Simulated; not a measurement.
# LuCu5, PBE: a self-consistent calculation at fixed positions

Program: an electronic-structure code (development build), plane waves with its own PAW datasets. The cell is strained, with displaced atoms. It was generated, and needn't be a real material.

## Input

Lengths are in Å, energies in eV and positions fractional. Keys for the starting density, mixing and convergence are left out.

```yaml
crystal:
  lattice:
    - [0.043296, 3.375691, 3.50488]
    - [3.54645, -0.042519, 3.590695]
    - [3.557488, 3.472544, -0.053557]
  atoms:
    - { symbol: Lu, position: [0.965473, 0.01596, 0.024466] }
    - { symbol: Cu, position: [0.68635, 0.64275, 0.538302] }
    - { symbol: Cu, position: [0.085647, 0.657187, 0.639928] }
    - { symbol: Cu, position: [0.643207, 0.635002, 0.121387] }
    - { symbol: Cu, position: [0.572088, 0.142074, 0.659621] }
    - { symbol: Cu, position: [0.224703, 0.308878, 0.206743] }
kpoints:
  mp_grid: { grid: [5, 5, 5], shift: [0.5, 0.0, 0.5] }
magnetization:
  spin_polarized: false
scf:
  occupations: { method: fermi_dirac }
hamiltonian:
  pseudopotentials: { kind: paw }
  xc: pbe
basis:
  ecutwfc: 420
```

## Result

- Free energy: -47858.6261 eV per cell, -7976.4377 eV per atom (its zero depends on the PAW datasets)
- Energy extrapolated to zero smearing: -47858.5871 eV per cell
- Valence electrons: 120
- k-points at the start of the run: 63
- Spin: not polarised

Electrons near each atom are the smooth valence density's integral over a sphere (radii in Å: Lu 1.40, Cu 1.40). The spheres may overlap, only waves up to 11 Å⁻¹ are summed, and the values aren't ionic charges.

| Atom | Electrons |
|---|---|
| Lu 1 | 22.90 |
| Cu 2 | 18.94 |
| Cu 3 | 18.85 |
| Cu 4 | 18.90 |
| Cu 5 | 18.75 |
| Cu 6 | 18.48 |

Long-wave Fourier components of the smooth valence density, as the integral over the cell of the density times exp(-iG·r), in electrons:

| h k l | d, Å | Re | Im |
|---|---|---|---|
| 0 0 1 | 4.122 | 0.88 | 0.13 |
| 0 1 0 | 4.103 | -5.77 | 8.71 |
| 1 1 1 | 4.038 | -6.81 | -4.56 |
| 1 0 0 | 3.972 | 4.82 | 14.6 |
| 1 1 0 | 3.572 | -11.1 | 7.23 |
| 0 1 1 | 3.530 | 10.2 | -1.89 |
| 1 0 1 | 3.443 | 7.69 | -5.25 |
| 0 1 -1 | 2.530 | 23.3 | -17.1 |
| 1 2 1 | 2.523 | 27.2 | -10.1 |
| 1 0 -1 | 2.499 | 20.9 | -2.29 |
| 1 1 2 | 2.485 | 29.3 | -8.81 |
| 1 -1 0 | 2.445 | 27.5 | -4.17 |
| 2 1 1 | 2.431 | 27.1 | 8.11 |
| 1 2 0 | 2.171 | 40.1 | 21.0 |

This state isn't known to be the ground state.
